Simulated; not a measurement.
# Tl11, r2SCAN: a self-consistent calculation at fixed positions

Program: an electronic-structure code (development build), plane waves with its own PAW datasets. The cell is a slab in vacuum. It was generated, and needn't be a real material.

## Input

Lengths are in Å, energies in eV and positions fractional. Keys for the starting density, mixing and convergence are left out.

```yaml
crystal:
  lattice:
    - [3.436066, 0.0, 0.0]
    - [-1.193646, -3.240043, 0.0]
    - [0.0, 0.0, 44.63706733]
  atoms:
    - { symbol: Tl, position: [0.731328, 0.762007, 0.1904247] }
    - { symbol: Tl, position: [0.304117, 0.306625, 0.25345873] }
    - { symbol: Tl, position: [0.792773, 0.826784, 0.3169691] }
    - { symbol: Tl, position: [0.278836, 0.358049, 0.37885865] }
    - { symbol: Tl, position: [0.818444, 0.931808, 0.44169168] }
    - { symbol: Tl, position: [0.33973, 0.429498, 0.5008563] }
    - { symbol: Tl, position: [0.83126, 0.940429, 0.56532852] }
    - { symbol: Tl, position: [0.377789, 0.48578, 0.62596895] }
    - { symbol: Tl, position: [0.857391, 0.026662, 0.687317] }
    - { symbol: Tl, position: [0.365113, 0.539098, 0.75250417] }
    - { symbol: Tl, position: [0.871556, 0.077371, 0.8095753] }
kpoints:
  mp_grid: { grid: [6, 6, 1], shift: [0.0, 0.5, 0.0] }
magnetization:
  spin_polarized: false
scf:
  occupations: { method: fermi_dirac, width: 0.011 }
  lower_state_search: "off"
hamiltonian:
  pseudopotentials: { kind: paw }
  xc: r2scan
efield:
  axis: 3
  dipole_correction: true
  amplitude: 0.187
basis:
  ecutwfc: 500
```

## Result

- Free energy: -126043.8521 eV per cell, -11458.5320 eV per atom (its zero depends on the PAW datasets)
- Energy extrapolated to zero smearing: -126043.8512 eV per cell
- Valence electrons: 143
- k-points at the start of the run: 18
- Spin: not polarised

Electrons near each atom are the smooth valence density's integral over a sphere (radii in Å: Tl 1.40). The spheres may overlap, only waves up to 11 Å⁻¹ are summed, and the values aren't ionic charges.

| Atom | Electrons |
|---|---|
| Tl 1 | 11.20 |
| Tl 2 | 11.23 |
| Tl 3 | 11.23 |
| Tl 4 | 11.23 |
| Tl 5 | 11.24 |
| Tl 6 | 11.24 |
| Tl 7 | 11.23 |
| Tl 8 | 11.24 |
| Tl 9 | 11.23 |
| Tl 10 | 11.25 |
| Tl 11 | 11.23 |

Long-wave Fourier components of the smooth valence density, as its integral over the cell times exp(-iG·r), in electrons:

| h k l | d, Å | Re | Im |
|---|---|---|---|
| 0 0 1 | 44.637 | -56.3 | 1.00 |
| 0 0 2 | 22.319 | -30.5 | 0.46 |
| 0 0 3 | 14.879 | -4.03 | -0.90 |
| 0 0 4 | 11.159 | 13.1 | -0.56 |
| 0 0 5 | 8.927 | 15.4 | -0.48 |
| 0 0 6 | 7.439 | 3.64 | 3.00 |
| 0 0 7 | 6.377 | -9.92 | -1.81 |
| 0 0 8 | 5.580 | -10.2 | -0.21 |
| 0 0 9 | 4.960 | -1.84 | -2.26 |
| 0 0 10 | 4.464 | 5.80 | 4.29 |
| 0 0 11 | 4.058 | 7.87 | -0.72 |
| 0 0 12 | 3.720 | 6.76 | -1.50 |
| 0 0 13 | 3.434 | -4.01 | -2.54 |
| 0 1 0 | 3.240 | 2.99 | 0.28 |

This state isn't known to be the ground state.
